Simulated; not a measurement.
# Cl2Sb2S4Mn2, PBE: a self-consistent calculation at fixed positions

Program: an electronic-structure code (development build), plane waves with its own PAW datasets. The cell is a known structure type with other elements put in, then strained and with its atoms displaced. It was generated, and needn't be a real material.

## Input

Lengths are in Å, energies in eV and positions fractional. Keys for the starting density, mixing and convergence are left out.

```yaml
crystal:
  lattice:
    - [-0.067264, 3.837697, -0.060004]
    - [6.298875, -2.029838, -0.149784]
    - [0.483448, 0.146467, -9.03431]
  atoms:
    - { symbol: Cl, position: [0.357327, 0.71099, 0.920084] }
    - { symbol: Cl, position: [0.631888, 0.312455, 0.084881] }
    - { symbol: Sb, position: [0.339525, 0.618685, 0.330717] }
    - { symbol: Sb, position: [0.661045, 0.406318, 0.669698] }
    - { symbol: S, position: [0.122579, 0.140987, 0.722873] }
    - { symbol: S, position: [0.889759, 0.822168, 0.269935] }
    - { symbol: S, position: [0.396953, 0.724735, 0.562215] }
    - { symbol: S, position: [0.617518, 0.257797, 0.434806] }
    - { symbol: Mn, position: [0.982786, 0.980078, 0.492225] }
    - { symbol: Mn, position: [0.036245, 0.033619, 0.987425] }
kpoints:
  mp_grid: { grid: [5, 3, 2], shift: [0.0, 0.0, 0.5] }
magnetization:
  spin_polarized: false
scf:
  occupations: { method: fermi_dirac }
  lower_state_search: "off"
hamiltonian:
  pseudopotentials: { kind: paw }
  xc: pbe
basis:
  ecutwfc: 420
```

## Result

- Free energy: -26531.6568 eV per cell, -2653.1657 eV per atom (its zero depends on the PAW datasets)
- Energy extrapolated to zero smearing: -26531.3942 eV per cell
- Valence electrons: 98
- k-points at the start of the run: 15
- Spin: not polarised

Electrons near each atom are the smooth valence density's integral over a sphere (radii in Å: Cl 1.28, Sb 1.40, S 1.32, Mn 1.40). The spheres may overlap, only waves up to 11 Å⁻¹ are summed, and the values aren't ionic charges.

| Atom | Electrons |
|---|---|
| Cl 1 | 6.09 |
| Cl 2 | 6.10 |
| Sb 3 | 13.46 |
| Sb 4 | 13.20 |
| S 5 | 5.50 |
| S 6 | 5.67 |
| S 7 | 5.52 |
| S 8 | 5.33 |
| Mn 9 | 14.46 |
| Mn 10 | 13.81 |

Long-wave Fourier components of the smooth valence density, as its integral over the cell times exp(-iG·r), in electrons:

| h k l | d, Å | Re | Im |
|---|---|---|---|
| 0 0 1 | 9.013 | -13.8 | 0.15 |
| 0 1 0 | 6.243 | 7.02 | 1.25 |
| 0 1 1 | 5.344 | 18.1 | -4.17 |
| 0 1 -1 | 4.944 | -5.95 | -5.03 |
| 0 0 2 | 4.506 | 15.8 | 2.87 |
| 0 1 2 | 3.807 | 11.1 | 2.61 |
| 1 -1 0 | 3.704 | 19.1 | -1.69 |
| 1 0 0 | 3.627 | 5.98 | -1.47 |
| 0 1 -2 | 3.518 | 39.1 | -5.67 |
| 1 -1 1 | 3.436 | 9.24 | 1.19 |
| 1 0 1 | 3.433 | -1.48 | -3.71 |
| 1 -1 -1 | 3.417 | -10.3 | -2.29 |
| 1 0 -1 | 3.302 | 8.99 | -4.23 |
| 0 2 0 | 3.122 | 10.5 | -2.67 |

This state isn't known to be the ground state.
